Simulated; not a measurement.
# B2O6V2, a composed functional: a self-consistent calculation at fixed positions

Program: an electronic-structure code (development build), plane waves with its own PAW datasets. The cell is a slab in vacuum. It was generated, and needn't be a real material.

## Input

Lengths are in Å, energies in eV and positions fractional. Keys for the starting density, mixing and convergence are left out.

```yaml
crystal:
  lattice:
    - [4.650694, 0.0, 0.0]
    - [2.366089, -4.001228, 0.0]
    - [0.0, 0.0, 20.64452904]
  atoms:
    - { symbol: B, position: [0.040277, 0.035475, 0.53169101], spin: 0.0 }
    - { symbol: B, position: [0.696993, 0.711344, 0.41577144], spin: 0.0 }
    - { symbol: O, position: [0.017252, 0.748278, 0.53023858], spin: 0.0 }
    - { symbol: O, position: [0.736046, 0.343333, 0.53241596], spin: 0.0 }
    - { symbol: O, position: [0.336509, 0.033437, 0.53183473], spin: 0.0 }
    - { symbol: O, position: [0.707268, 0.002598, 0.41344401], spin: 0.0 }
    - { symbol: O, position: [0.00156, 0.40719, 0.41173136], spin: 0.0 }
    - { symbol: O, position: [0.410207, 0.714226, 0.41467294], spin: 0.0 }
    - { symbol: V, position: [0.717602, 0.711471, 0.58826864], spin: 2.0 }
    - { symbol: V, position: [0.376979, 0.367982, 0.47418202], spin: 2.0 }
kpoints:
  mp_grid: { grid: [5, 5, 1], shift: [0.0, 0.0, 0.0] }
magnetization:
  spin_polarized: true
scf:
  occupations: { method: fermi_dirac, width: 0.0183 }
hamiltonian:
  pseudopotentials: { kind: paw }
  xc: { exchange: r2scan, correlation: pbe }
efield:
  axis: 3
  dipole_correction: true
  amplitude: -0.069
basis:
  ecutwfc: 500
```

## Result

- Free energy: -9561.7898 eV per cell, -956.1790 eV per atom (its zero depends on the PAW datasets)
- Energy extrapolated to zero smearing: -9561.7882 eV per cell
- Valence electrons: 68
- k-points at the start of the run: 13
- Spin: collinear
- Total spin moment of the cell: about 4.0 μB

Electrons near each atom are the smooth valence density's integral over a sphere (radii in Å: B 1.15, O 0.95, V 1.40). The spheres may overlap, only waves up to 11 Å⁻¹ are summed, and the values aren't ionic charges. The spin moments are the program's own, from other spheres that don't overlap.

| Atom | Electrons | Spin moment, μB |
|---|---|---|
| B 1 | 5.11 | 0.01 |
| B 2 | 5.40 | 0.01 |
| O 3 | 5.97 | -0.01 |
| O 4 | 5.93 | -0.01 |
| O 5 | 5.96 | -0.01 |
| O 6 | 5.78 | -0.20 |
| O 7 | 5.72 | -0.28 |
| O 8 | 5.84 | -0.14 |
| V 9 | 12.25 | 2.00 |
| V 10 | 12.31 | 1.31 |

Long-wave Fourier components of the smooth valence density, as the integral over the cell of the density times exp(-iG·r), in electrons:

| h k l | d, Å | Re | Im |
|---|---|---|---|
| 0 0 1 | 20.645 | -61.8 | -2.11 |
| 0 0 2 | 10.322 | 45.4 | 3.23 |
| 0 0 3 | 6.881 | -24.2 | -2.54 |
| 0 0 4 | 5.161 | 4.62 | -0.12 |
| 0 0 5 | 4.129 | 8.72 | 4.03 |
| 1 1 0 | 4.039 | -9.49 | 1.19 |
| 1 0 0 | 4.003 | -6.39 | 6.30 |
| 0 1 0 | 4.001 | -5.77 | 5.51 |
| 1 1 1 | 3.964 | 10.7 | -4.38 |
| 1 1 -1 | 3.964 | 4.66 | 0.24 |
| 1 0 1 | 3.930 | 1.70 | -3.19 |
| 1 0 -1 | 3.930 | 10.2 | -5.60 |
| 0 1 1 | 3.928 | 1.13 | -2.81 |
| 0 1 -1 | 3.928 | 9.40 | -4.58 |

This state isn't known to be the ground state.
